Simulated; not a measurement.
# F6CdPd, r2SCAN +U: a self-consistent calculation at fixed positions

Program: an electronic-structure code (development build), plane waves with its own PAW datasets. The cell is a slab in vacuum. It was generated, and needn't be a real material.

## Input

Lengths are in Å, energies in eV and positions fractional. Keys for the starting density, mixing and convergence are left out.

```yaml
crystal:
  lattice:
    - [5.102789, 0.0, 0.0]
    - [2.637975, 4.793993, 0.0]
    - [0.0, 0.0, 11.452009]
  atoms:
    - { symbol: F, position: [0.947632, 0.746156, 0.087144] }
    - { symbol: F, position: [0.040928, 0.562506, 0.322406] }
    - { symbol: F, position: [0.500508, 0.642421, 0.19847] }
    - { symbol: F, position: [0.628253, 0.072238, 0.250851] }
    - { symbol: F, position: [0.53068, 0.268457, 0.018636] }
    - { symbol: F, position: [0.10219, 0.16032, 0.13216] }
    - { symbol: Cd, position: [0.332801, 0.390544, 0.170899] }
    - { symbol: Pd, position: [0.625054, 0.78087, 0.332964] }
kpoints:
  mp_grid: { grid: [4, 4, 1], shift: [0.5, 0.5, 0.0] }
magnetization:
  spin_polarized: true
scf:
  occupations: { method: fermi_dirac }
hamiltonian:
  pseudopotentials: { kind: paw }
  xc: r2scan
  hubbard:
    projectors: all-electron-ortho-atomic
    sites: [{ species: Pd, l: d, u_eff: 1.43 }]
basis:
  ecutwfc: 500
```

## Result

- Free energy: -20101.0367 eV per cell, -2512.6296 eV per atom (its zero depends on the PAW datasets)
- Energy extrapolated to zero smearing: -20101.0303 eV per cell
- Valence electrons: 80
- k-points at the start of the run: 8
- Spin: collinear
- Total spin moment of the cell: about 0.0 μB

Electrons near each atom are the smooth valence density's integral over a sphere (radii in Å: F 0.96, Cd 1.40, Pd 1.40). The spheres may overlap, only waves up to 11 Å⁻¹ are summed, and the values aren't ionic charges. The spin moments are the program's own, from other spheres that don't overlap.

| Atom | Electrons | Spin moment, μB |
|---|---|---|
| F 1 | 6.47 | -0.56 |
| F 2 | 6.77 | 0.10 |
| F 3 | 6.76 | 0.07 |
| F 4 | 6.84 | 0.07 |
| F 5 | 6.56 | -0.46 |
| F 6 | 6.52 | -0.47 |
| Cd 7 | 19.21 | -0.24 |
| Pd 8 | 17.47 | 1.05 |

Eigenvalues of the Hubbard occupation matrices (spin up; spin down):

- Pd 8 4d: 0.95 0.97 0.98 0.99 0.99; 0.27 0.28 0.98 0.99 0.99

Long-wave Fourier components of the smooth valence density, as its integral over the cell times exp(-iG·r), in electrons:

| h k l | d, Å | Re | Im |
|---|---|---|---|
| 0 0 1 | 11.452 | 17.4 | -61.0 |
| 0 0 2 | 5.726 | -24.4 | -13.8 |
| 0 1 0 | 4.794 | -11.6 | 3.17 |
| 1 1 0 | 4.538 | -18.5 | 18.5 |
| 1 0 0 | 4.471 | -17.8 | -1.54 |
| 0 1 1 | 4.422 | 1.24 | -6.12 |
| 0 1 -1 | 4.422 | -10.4 | -25.2 |
| 1 1 1 | 4.219 | 18.4 | 30.9 |
| 1 1 -1 | 4.219 | -3.13 | -1.73 |
| 1 0 1 | 4.165 | -3.12 | 3.80 |
| 1 0 -1 | 4.165 | 0.81 | -24.4 |
| 0 0 3 | 3.817 | -0.27 | 0.42 |
| 0 1 2 | 3.676 | -14.1 | 0.52 |
| 0 1 -2 | 3.676 | 24.1 | -13.2 |

This state isn't known to be the ground state.
